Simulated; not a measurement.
# TaNi2Ge2, r2SCAN: a self-consistent calculation at fixed positions

Program: an electronic-structure code (development build), plane waves with its own PAW datasets. The cell is a known structure type with other elements put in, then strained and with its atoms displaced. It was generated, and needn't be a real material.

## Input

Lengths are in Å, energies in eV and positions fractional. Keys for the starting density, mixing and convergence are left out.

```yaml
crystal:
  lattice:
    - [0.033643, 3.858743, -0.017201]
    - [3.863304, 0.033643, -0.014118]
    - [1.964744, 1.966016, -4.632046]
  atoms:
    - { symbol: Ta, position: [0.986556, 0.991839, 0.031183] }
    - { symbol: Ni, position: [0.76495, 0.262551, 0.543861] }
    - { symbol: Ni, position: [0.224459, 0.672964, 0.496676] }
    - { symbol: Ge, position: [0.384088, 0.342753, 0.246054] }
    - { symbol: Ge, position: [0.665402, 0.601939, 0.780555] }
kpoints:
  mp_grid: { grid: [5, 5, 4], shift: [0.0, 0.5, 0.0] }
magnetization:
  spin_polarized: false
scf:
  occupations: { method: fermi_dirac }
  lower_state_search: "off"
hamiltonian:
  pseudopotentials: { kind: paw }
  xc: r2scan
basis:
  ecutwfc: 500
```

## Result

- Free energy: -30239.6639 eV per cell, -6047.9328 eV per atom (its zero depends on the PAW datasets)
- Energy extrapolated to zero smearing: -30239.6258 eV per cell
- Valence electrons: 77
- k-points at the start of the run: 51
- Spin: not polarised

Electrons near each atom are the smooth valence density's integral over a sphere (radii in Å: Ta 1.40, Ni 1.38, Ge 1.40). The spheres may overlap, only waves up to 11 Å⁻¹ are summed, and the values aren't ionic charges.

| Atom | Electrons |
|---|---|
| Ta 1 | 10.88 |
| Ni 2 | 18.34 |
| Ni 3 | 18.48 |
| Ge 4 | 13.86 |
| Ge 5 | 14.04 |

Long-wave Fourier components of the smooth valence density, as its integral over the cell times exp(-iG·r), in electrons:

| h k l | d, Å | Re | Im |
|---|---|---|---|
| 0 0 1 | 4.616 | -19.4 | 1.94 |
| 0 1 1 | 3.572 | 3.16 | -1.76 |
| 1 0 1 | 3.571 | -17.5 | 4.12 |
| 0 1 0 | 3.554 | -14.6 | -3.80 |
| 1 0 0 | 3.549 | -1.78 | 2.89 |
| 1 1 1 | 2.754 | 1.66 | -3.96 |
| 1 -1 0 | 2.706 | -2.38 | -1.35 |
| 1 0 2 | 2.416 | 21.5 | -6.06 |
| 0 1 2 | 2.415 | -0.11 | -0.87 |
| 0 1 -1 | 2.399 | 18.1 | 4.94 |
| 1 0 -1 | 2.396 | 16.7 | 0.56 |
| 1 1 2 | 2.377 | 28.3 | -2.36 |
| 1 1 0 | 2.353 | 23.6 | 5.70 |
| 1 -1 1 | 2.336 | 29.7 | -8.79 |

This state isn't known to be the ground state.
